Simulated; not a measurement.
# SrTe, r2SCAN: a self-consistent calculation at fixed positions

Program: an electronic-structure code (development build), plane waves with its own PAW datasets. The cell is strained, with displaced atoms. It was generated, and needn't be a real material.

## Input

Lengths are in Å, energies in eV and positions fractional. Keys for the starting density, mixing and convergence are left out.

```yaml
crystal:
  lattice:
    - [-0.019453, 3.275845, 3.537348]
    - [3.245791, 0.088387, 3.429509]
    - [3.233641, 3.155856, 0.100537]
  atoms:
    - { symbol: Sr, position: [0.07964, 0.995307, 0.985489] }
    - { symbol: Te, position: [0.592274, 0.437588, 0.503657] }
kpoints:
  mp_grid: { grid: [5, 5, 5], shift: [0.0, 0.0, 0.5] }
magnetization:
  spin_polarized: false
scf:
  occupations: { method: gaussian, width: 0.026 }
  lower_state_search: "off"
hamiltonian:
  pseudopotentials: { kind: paw }
  xc: r2scan
basis:
  ecutwfc: 500
```

## Result

- Free energy: -10553.8419 eV per cell, -5276.9209 eV per atom (its zero depends on the PAW datasets)
- Energy extrapolated to zero smearing: -10553.8419 eV per cell
- Valence electrons: 26
- k-points at the start of the run: 63
- Spin: not polarised

Electrons near each atom are the smooth valence density's integral over a sphere (radii in Å: Sr 1.40, Te 1.40). The spheres may overlap, only waves up to 11 Å⁻¹ are summed, and the values aren't ionic charges.

| Atom | Electrons |
|---|---|
| Sr 1 | 8.03 |
| Te 2 | 14.30 |

Long-wave Fourier components of the smooth valence density, as its integral over the cell times exp(-iG·r), in electrons:

| h k l | d, Å | Re | Im |
|---|---|---|---|
| 1 0 0 | 3.880 | -4.42 | 3.46 |
| 1 1 1 | 3.848 | -5.72 | 0.20 |
| 0 1 0 | 3.717 | -4.59 | -4.12 |
| 0 0 1 | 3.696 | -5.45 | 0.78 |
| 1 1 0 | 3.428 | 15.1 | -4.39 |
| 0 1 1 | 3.249 | 14.4 | 4.27 |
| 1 0 1 | 3.167 | 12.6 | -7.56 |
| 2 1 1 | 2.403 | 7.40 | -7.91 |
| 1 0 -1 | 2.360 | 8.94 | -5.71 |
| 1 2 1 | 2.356 | 10.3 | 0.19 |
| 1 -1 0 | 2.279 | 6.59 | -7.33 |
| 1 1 2 | 2.257 | 9.61 | -2.46 |
| 0 1 -1 | 2.256 | 9.36 | 2.60 |
| 2 1 0 | 2.082 | -3.01 | 2.19 |

This state isn't known to be the ground state.
